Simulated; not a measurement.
# Pd2Bi2, a composed functional: a self-consistent calculation at fixed positions

Program: an electronic-structure code (development build), plane waves with its own PAW datasets. The cell is a known structure type with other elements put in, at an estimated volume. It was generated, and needn't be a real material.

## Input

Lengths are in Å, energies in eV and positions fractional. Keys for the starting density, mixing and convergence are left out.

```yaml
crystal:
  lattice:
    - [4.14218861, 0.0, 0.0]
    - [0.0, 4.14218861, 0.0]
    - [0.0, 0.0, 5.23300626]
  atoms:
    - { symbol: Pd, position: [0.0, 0.0, 0.0] }
    - { symbol: Pd, position: [0.5, 0.5, 0.0] }
    - { symbol: Bi, position: [0.0, 0.5, 0.233] }
    - { symbol: Bi, position: [0.5, 0.0, 0.767] }
kpoints:
  mp_grid: { grid: [4, 4, 4], shift: [0.5, 0.5, 0.0] }
magnetization:
  spin_polarized: false
scf:
  occupations: { method: fermi_dirac }
  lower_state_search: "off"
hamiltonian:
  pseudopotentials: { kind: paw }
  xc: { exchange: rpw86, correlation: lda }
basis:
  ecutwfc: 420
```

## Result

- Free energy: -39293.7400 eV per cell, -9823.4350 eV per atom (its zero depends on the PAW datasets)
- Energy extrapolated to zero smearing: -39293.7051 eV per cell
- Valence electrons: 66
- k-points at the start of the run: 9
- Spin: not polarised

Electrons near each atom are the smooth valence density's integral over a sphere (radii in Å: Pd 1.40, Bi 1.40). The spheres may overlap, only waves up to 11 Å⁻¹ are summed, and the values aren't ionic charges.

| Atom | Electrons |
|---|---|
| Pd 1 | 18.10 |
| Pd 2 | 18.10 |
| Bi 3 | 13.43 |
| Bi 4 | 13.43 |

Long-wave Fourier components of the smooth valence density, as its integral over the cell times exp(-iG·r), in electrons:

| h k l | d, Å | Re | Im |
|---|---|---|---|
| 0 0 1 | 5.233 | 33.4 | 0.00 |
| 0 1 1 | 3.248 | 0.00 | 17.0 |
| 0 1 -1 | 3.248 | 0.00 | -17.0 |
| 1 0 1 | 3.248 | 0.00 | -17.0 |
| 1 0 -1 | 3.248 | 0.00 | 17.0 |
| 1 1 0 | 2.929 | 7.57 | 0.00 |
| 1 -1 0 | 2.929 | 7.57 | 0.00 |
| 0 0 2 | 2.616 | 7.60 | 0.00 |
| 1 1 1 | 2.556 | 19.0 | 0.00 |
| 1 1 -1 | 2.556 | 19.0 | 0.00 |
| 1 -1 1 | 2.556 | 19.0 | 0.00 |
| 1 -1 -1 | 2.556 | 19.0 | 0.00 |
| 0 1 2 | 2.212 | 0.00 | 2.19 |
| 0 1 -2 | 2.212 | 0.00 | -2.19 |

This state isn't known to be the ground state.
